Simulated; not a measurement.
# SmSe, PBE: a self-consistent calculation at fixed positions

Program: an electronic-structure code (development build), plane waves with its own PAW datasets. The cell is a known structure type with other elements put in, then strained and with its atoms displaced. It was generated, and needn't be a real material.

## Input

Lengths are in Å, energies in eV and positions fractional. Keys for the starting density, mixing and convergence are left out.

```yaml
crystal:
  lattice:
    - [0.018878, 3.24573, 3.167664]
    - [3.107657, 0.053016, 3.133526]
    - [3.099358, 3.203293, 0.061315]
  atoms:
    - { symbol: Sm, position: [0.502439, 0.501823, 0.496516] }
    - { symbol: Se, position: [0.003737, 0.00454, 0.994527] }
kpoints:
  mp_grid: { grid: [5, 5, 5], shift: [0.5, 0.0, 0.5] }
magnetization:
  spin_polarized: false
scf:
  occupations: { method: fermi_dirac }
  lower_state_search: "off"
hamiltonian:
  pseudopotentials: { kind: paw }
  xc: pbe
basis:
  ecutwfc: 420
```

## Result

- Free energy: -13712.8610 eV per cell, -6856.4305 eV per atom (its zero depends on the PAW datasets)
- Energy extrapolated to zero smearing: -13712.4274 eV per cell
- Valence electrons: 32
- k-points at the start of the run: 63
- Spin: not polarised

Electrons near each atom are the smooth valence density's integral over a sphere (radii in Å: Sm 1.40, Se 1.40). The spheres may overlap, only waves up to 11 Å⁻¹ are summed, and the values aren't ionic charges.

| Atom | Electrons |
|---|---|
| Sm 1 | 13.65 |
| Se 2 | 15.05 |

Long-wave Fourier components of the smooth valence density, as the integral over the cell of the density times exp(-iG·r), in electrons:

| h k l | d, Å | Re | Im |
|---|---|---|---|
| 1 1 1 | 3.672 | 2.00 | -0.17 |
| 1 0 0 | 3.642 | 2.00 | -0.13 |
| 0 1 0 | 3.592 | 2.01 | -0.23 |
| 0 0 1 | 3.579 | 2.02 | 0.20 |
| 1 0 1 | 3.197 | 20.6 | 0.18 |
| 1 1 0 | 3.119 | 20.2 | -0.82 |
| 0 1 1 | 3.094 | 20.1 | 0.16 |
| 2 1 1 | 2.267 | 15.0 | -0.49 |
| 1 1 2 | 2.227 | 14.7 | 0.25 |
| 1 -1 0 | 2.220 | 14.7 | 0.02 |
| 1 2 1 | 2.206 | 14.6 | -0.49 |
| 0 1 -1 | 2.200 | 14.5 | -0.74 |
| 1 0 -1 | 2.187 | 14.4 | -0.71 |
| 2 1 2 | 1.937 | 2.54 | -0.06 |

This state isn't known to be the ground state. Spin polarisation was switched off, and a magnetic state may lie much lower.
